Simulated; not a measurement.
# La4S4F4, r2SCAN: a self-consistent calculation at fixed positions

Program: an electronic-structure code (development build), plane waves with its own PAW datasets. The cell is strained, with displaced atoms. It was generated, and needn't be a real material.

## Input

Lengths are in Å, energies in eV and positions fractional. Keys for the starting density, mixing and convergence are left out.

```yaml
crystal:
  lattice:
    - [7.971296, -0.000592, -0.000727]
    - [-0.000296, 3.980694, 0.001021]
    - [-0.00063, 0.001768, 6.8958]
  atoms:
    - { symbol: La, position: [0.124576, 0.246251, 0.233272] }
    - { symbol: La, position: [0.629052, 0.249828, 0.23121] }
    - { symbol: La, position: [0.375173, 0.746201, 0.771438] }
    - { symbol: La, position: [0.873871, 0.748046, 0.774069] }
    - { symbol: S, position: [0.130327, 0.251121, 0.648514] }
    - { symbol: S, position: [0.623301, 0.256863, 0.64913] }
    - { symbol: S, position: [0.374275, 0.75073, 0.357841] }
    - { symbol: S, position: [0.869878, 0.745779, 0.350667] }
    - { symbol: F, position: [0.377781, 0.254124, 0.001703] }
    - { symbol: F, position: [0.875007, 0.260946, 0.003587] }
    - { symbol: F, position: [0.125094, 0.749164, 0.999278] }
    - { symbol: F, position: [0.624666, 0.758089, 0.993622] }
kpoints:
  mp_grid: { grid: [3, 5, 3], shift: [0.0, 0.5, 0.0] }
magnetization:
  spin_polarized: false
scf:
  occupations: { method: fermi_dirac }
  lower_state_search: "off"
hamiltonian:
  pseudopotentials: { kind: paw }
  xc: r2scan
basis:
  ecutwfc: 500
```

## Result

- Free energy: -31950.6642 eV per cell, -2662.5554 eV per atom (its zero depends on the PAW datasets)
- Energy extrapolated to zero smearing: -31950.6642 eV per cell
- Valence electrons: 96
- k-points at the start of the run: 23
- Spin: not polarised

Electrons near each atom are the smooth valence density's integral over a sphere (radii in Å: La 1.40, S 1.32, F 0.96). The spheres may overlap, only waves up to 11 Å⁻¹ are summed, and the values aren't ionic charges.

| Atom | Electrons |
|---|---|
| La 1 | 8.13 |
| La 2 | 8.14 |
| La 3 | 8.15 |
| La 4 | 8.12 |
| S 5 | 5.48 |
| S 6 | 5.48 |
| S 7 | 5.47 |
| S 8 | 5.49 |
| F 9 | 6.76 |
| F 10 | 6.77 |
| F 11 | 6.76 |
| F 12 | 6.77 |

Long-wave Fourier components of the smooth valence density, as its integral over the cell times exp(-iG·r), in electrons:

| h k l | d, Å | Re | Im |
|---|---|---|---|
| 1 0 0 | 7.971 | -0.27 | 0.23 |
| 0 0 1 | 6.896 | 18.5 | 0.14 |
| 1 0 -1 | 5.216 | -0.09 | 0.97 |
| 1 0 1 | 5.215 | 0.47 | -0.18 |
| 2 0 0 | 3.986 | -0.58 | 0.00 |
| 0 1 0 | 3.981 | -0.66 | 0.01 |
| 1 -1 0 | 3.562 | -0.26 | -0.14 |
| 1 1 0 | 3.561 | -0.28 | -0.18 |
| 2 0 -1 | 3.451 | 8.75 | -0.03 |
| 2 0 1 | 3.450 | -7.88 | 0.45 |
| 0 1 1 | 3.448 | -9.38 | -0.14 |
| 0 0 2 | 3.448 | 0.57 | 0.80 |
| 0 1 -1 | 3.447 | 9.06 | 0.57 |
| 1 -1 -1 | 3.165 | -0.40 | -0.42 |

This state isn't known to be the ground state.
